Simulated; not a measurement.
# Cu4Ag4S4, r2SCAN: a self-consistent calculation at fixed positions

Program: an electronic-structure code (development build), plane waves with its own PAW datasets. The cell is a slab in vacuum. It was generated, and needn't be a real material.

## Input

Lengths are in Å, energies in eV and positions fractional. Keys for the starting density, mixing and convergence are left out.

```yaml
crystal:
  lattice:
    - [8.114397, 0.0, 0.0]
    - [0.011018, 3.899876, 0.0]
    - [0.0, 0.0, 23.48198087]
  atoms:
    - { symbol: Cu, position: [0.762189, 0.107714, 0.46663722] }
    - { symbol: Cu, position: [0.760082, 0.713882, 0.59023015] }
    - { symbol: Cu, position: [0.270128, 0.314812, 0.43497388] }
    - { symbol: Cu, position: [0.272634, 0.901547, 0.57670691] }
    - { symbol: Ag, position: [0.510928, 0.911931, 0.37643488] }
    - { symbol: Ag, position: [0.501966, 0.470454, 0.52394792] }
    - { symbol: Ag, position: [0.997561, 0.918758, 0.36197968] }
    - { symbol: Ag, position: [0.005599, 0.439984, 0.51786917] }
    - { symbol: S, position: [0.747339, 0.633233, 0.40312701] }
    - { symbol: S, position: [0.741059, 0.181564, 0.55421214] }
    - { symbol: S, position: [0.26041, 0.823672, 0.49126841] }
    - { symbol: S, position: [0.228804, 0.361558, 0.63802032] }
kpoints:
  mp_grid: { grid: [3, 5, 1], shift: [0.0, 0.0, 0.0] }
magnetization:
  spin_polarized: false
scf:
  occupations: { method: gaussian, width: 0.0398 }
  lower_state_search: "off"
hamiltonian:
  pseudopotentials: { kind: paw }
  xc: r2scan
efield:
  axis: 3
  dipole_correction: true
basis:
  ecutwfc: 500
```

## Result

- Free energy: -60559.9384 eV per cell, -5046.6615 eV per atom (its zero depends on the PAW datasets)
- Energy extrapolated to zero smearing: -60559.9359 eV per cell
- Valence electrons: 176
- k-points at the start of the run: 8
- Spin: not polarised

Electrons near each atom are the smooth valence density's integral over a sphere (radii in Å: Cu 1.40, Ag 1.40, S 1.32). The spheres may overlap, only waves up to 11 Å⁻¹ are summed, and the values aren't ionic charges.

| Atom | Electrons |
|---|---|
| Cu 1 | 18.71 |
| Cu 2 | 18.74 |
| Cu 3 | 18.32 |
| Cu 4 | 18.70 |
| Ag 5 | 17.99 |
| Ag 6 | 18.08 |
| Ag 7 | 17.85 |
| Ag 8 | 17.95 |
| S 9 | 5.38 |
| S 10 | 5.88 |
| S 11 | 5.59 |
| S 12 | 5.06 |

Long-wave Fourier components of the smooth valence density, as its integral over the cell times exp(-iG·r), in electrons:

| h k l | d, Å | Re | Im |
|---|---|---|---|
| 0 0 1 | 23.482 | -152 | -12.3 |
| 0 0 2 | 11.741 | 92.1 | 12.8 |
| 1 0 0 | 8.114 | -2.33 | 1.29 |
| 0 0 3 | 7.827 | -28.0 | 0.94 |
| 1 0 1 | 7.669 | 4.84 | -3.02 |
| 1 0 -1 | 7.669 | 1.86 | -0.59 |
| 1 0 2 | 6.675 | -5.16 | 3.20 |
| 1 0 -2 | 6.675 | -4.27 | 2.33 |
| 0 0 4 | 5.870 | -13.1 | -19.8 |
| 1 0 3 | 5.633 | 0.38 | -1.32 |
| 1 0 -3 | 5.633 | 6.04 | -5.10 |
| 1 0 4 | 4.756 | 7.50 | 0.22 |
| 1 0 -4 | 4.756 | -2.87 | 6.25 |
| 0 0 5 | 4.696 | 22.7 | 30.1 |

This state isn't known to be the ground state.
